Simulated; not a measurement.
# Ag4Gd2, HSE06: a self-consistent calculation at fixed positions

Program: an electronic-structure code (development build), plane waves with its own PAW datasets. The cell is a known structure type with other elements put in, at an estimated volume. It was generated, and needn't be a real material.

## Input

Lengths are in Å, energies in eV and positions fractional. Keys for the starting density, mixing and convergence are left out.

```yaml
crystal:
  lattice:
    - [-2.43243439, 3.75149972, 4.25871209]
    - [4.86486776, 0.0, 0.0]
    - [2.43243439, 3.75149972, -4.25871209]
  atoms:
    - { symbol: Ag, position: [0.23, 0.17, 0.89] }
    - { symbol: Ag, position: [0.61, 0.17, 0.27] }
    - { symbol: Ag, position: [0.77, 0.83, 0.11] }
    - { symbol: Ag, position: [0.39, 0.83, 0.73] }
    - { symbol: Gd, position: [0.89, 0.64, 0.61], spin: 7.0 }
    - { symbol: Gd, position: [0.11, 0.36, 0.39], spin: 7.0 }
kpoints:
  mp_grid: { grid: [2, 3, 2], shift: [0, 0, 0] }
magnetization:
  spin_polarized: true
scf:
  occupations: { method: fermi_dirac, width: 0.0515 }
hamiltonian:
  pseudopotentials: { kind: paw }
  xc: hse06
basis:
  ecutwfc: 420
```

## Result

The hybrid ran on the mesh above. Its free energy and density were then corrected to a 3×4×3 mesh, by adding the change that a PBE run showed between the two meshes.

- Free energy: -49043.7846 eV per cell, -8173.9641 eV per atom (its zero depends on the PAW datasets)
- Valence electrons: 112
- k-points at the start of the run: 6
- Spin: collinear
- Total spin moment of the cell: about 15.2 μB

Electrons near each atom are the smooth valence density's integral over a sphere (radii in Å: Ag 1.40, Gd 1.40). The spheres may overlap, only waves up to 11 Å⁻¹ are summed, and the values aren't ionic charges. The spin moments are the program's own, from other spheres that don't overlap.

| Atom | Electrons | Spin moment, μB |
|---|---|---|
| Ag 1 | 18.09 | 0.00 |
| Ag 2 | 18.09 | 0.00 |
| Ag 3 | 18.09 | 0.00 |
| Ag 4 | 18.09 | 0.00 |
| Gd 5 | 15.68 | 7.19 |
| Gd 6 | 15.68 | 7.19 |

Long-wave Fourier components of the smooth valence density, as the integral over the cell of the density times exp(-iG·r), in electrons:

| h k l | d, Å | Re | Im |
|---|---|---|---|
| 0 0 1 | 5.630 | -1.31 | 0.00 |
| 1 0 0 | 5.630 | 1.31 | 0.00 |
| 1 0 -1 | 4.259 | -38.1 | 0.00 |
| 0 1 0 | 4.224 | 13.0 | 0.00 |
| 1 -1 -1 | 4.224 | 12.9 | 0.00 |
| 1 0 1 | 3.752 | 18.1 | 0.00 |
| 0 1 -1 | 2.947 | 35.3 | 0.00 |
| 1 1 0 | 2.947 | -35.3 | 0.00 |
| 1 -1 -2 | 2.947 | 35.3 | 0.00 |
| 2 -1 -1 | 2.947 | -35.3 | 0.00 |
| 0 0 2 | 2.815 | -15.3 | 0.00 |
| 2 0 0 | 2.815 | -15.3 | 0.00 |
| 0 1 2 | 2.805 | 29.3 | 0.00 |
| 2 -1 0 | 2.805 | 29.3 | 0.00 |

This state isn't known to be the ground state. The atoms' spin moments are those before the correction to the finer mesh.
